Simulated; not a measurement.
# Mg2Na2Sb2P3Cd3Ca3, PBE: a self-consistent calculation at fixed positions

Program: an electronic-structure code (development build), plane waves with its own PAW datasets. The cell is a stack of two films. It was generated, and needn't be a real material.

## Input

Lengths are in Å, energies in eV and positions fractional. Keys for the starting density, mixing and convergence are left out.

```yaml
crystal:
  lattice:
    - [4.408553, -0.022429, 0.001222]
    - [-0.037319, 7.321193, 0.000182]
    - [0.003161, 0.000283, 11.362164]
  atoms:
    - { symbol: Mg, position: [0.784296, 0.792196, 0.333065] }
    - { symbol: Mg, position: [0.393888, 0.806806, 0.100292] }
    - { symbol: Na, position: [0.828321, 0.455298, 0.104455] }
    - { symbol: Na, position: [0.288386, 0.154721, 0.330823] }
    - { symbol: Sb, position: [0.866334, 0.042964, 0.144922] }
    - { symbol: Sb, position: [0.293533, 0.58294, 0.32192] }
    - { symbol: P, position: [0.39558, 0.693901, 0.724495] }
    - { symbol: P, position: [0.384013, 0.150131, 0.578809] }
    - { symbol: Cd, position: [0.307268, 0.43592, 0.888434] }
    - { symbol: Cd, position: [0.372336, 0.055657, 0.785593] }
    - { symbol: Cd, position: [0.357932, 0.50234, 0.54925] }
    - { symbol: Ca, position: [0.837463, 0.784788, 0.919495] }
    - { symbol: Ca, position: [0.940095, 0.895328, 0.604854] }
    - { symbol: Ca, position: [0.876365, 0.367702, 0.722577] }
    - { symbol: P, position: [0.855849, 0.167259, 0.899779] }
kpoints:
  mp_grid: { grid: [4, 3, 2], shift: [0.0, 0.5, 0.0] }
magnetization:
  spin_polarized: false
scf:
  occupations: { method: gaussian, width: 0.0106 }
  lower_state_search: "off"
hamiltonian:
  pseudopotentials: { kind: paw }
  xc: pbe
basis:
  ecutwfc: 420
```

## Result

- Free energy: -52273.6806 eV per cell, -3484.9120 eV per atom (its zero depends on the PAW datasets)
- Energy extrapolated to zero smearing: -52273.6801 eV per cell
- Valence electrons: 173
- k-points at the start of the run: 14
- Spin: not polarised

Electrons near each atom are the smooth valence density's integral over a sphere (radii in Å: Mg 1.40, Na 1.40, Sb 1.40, P 1.39, Cd 1.40, Ca 1.40). The spheres may overlap, only waves up to 11 Å⁻¹ are summed, and the values aren't ionic charges.

| Atom | Electrons |
|---|---|
| Mg 1 | 9.05 |
| Mg 2 | 8.99 |
| Na 3 | 8.28 |
| Na 4 | 8.29 |
| Sb 5 | 13.21 |
| Sb 6 | 13.28 |
| P 7 | 4.55 |
| P 8 | 4.53 |
| Cd 9 | 18.81 |
| Cd 10 | 18.95 |
| Cd 11 | 18.91 |
| Ca 12 | 8.54 |
| Ca 13 | 8.50 |
| Ca 14 | 8.67 |
| P 15 | 4.50 |

Long-wave Fourier components of the smooth valence density, as its integral over the cell times exp(-iG·r), in electrons:

| h k l | d, Å | Re | Im |
|---|---|---|---|
| 0 0 1 | 11.362 | 6.93 | 15.2 |
| 0 1 0 | 7.321 | -8.39 | 2.31 |
| 0 1 1 | 6.154 | 28.5 | -6.55 |
| 0 1 -1 | 6.154 | -6.77 | -2.10 |
| 0 0 2 | 5.681 | -15.2 | 6.23 |
| 0 1 2 | 4.488 | -18.2 | -2.76 |
| 0 1 -2 | 4.488 | -24.2 | 17.4 |
| 1 0 0 | 4.408 | -13.0 | -27.8 |
| 1 0 1 | 4.111 | 22.4 | 4.06 |
| 1 0 -1 | 4.109 | -7.76 | 25.3 |
| 1 -1 0 | 3.794 | 21.2 | 21.6 |
| 0 0 3 | 3.787 | -9.55 | 7.72 |
| 1 1 0 | 3.760 | 0.20 | 22.3 |
| 0 2 0 | 3.660 | 33.2 | 1.58 |

This state isn't known to be the ground state.
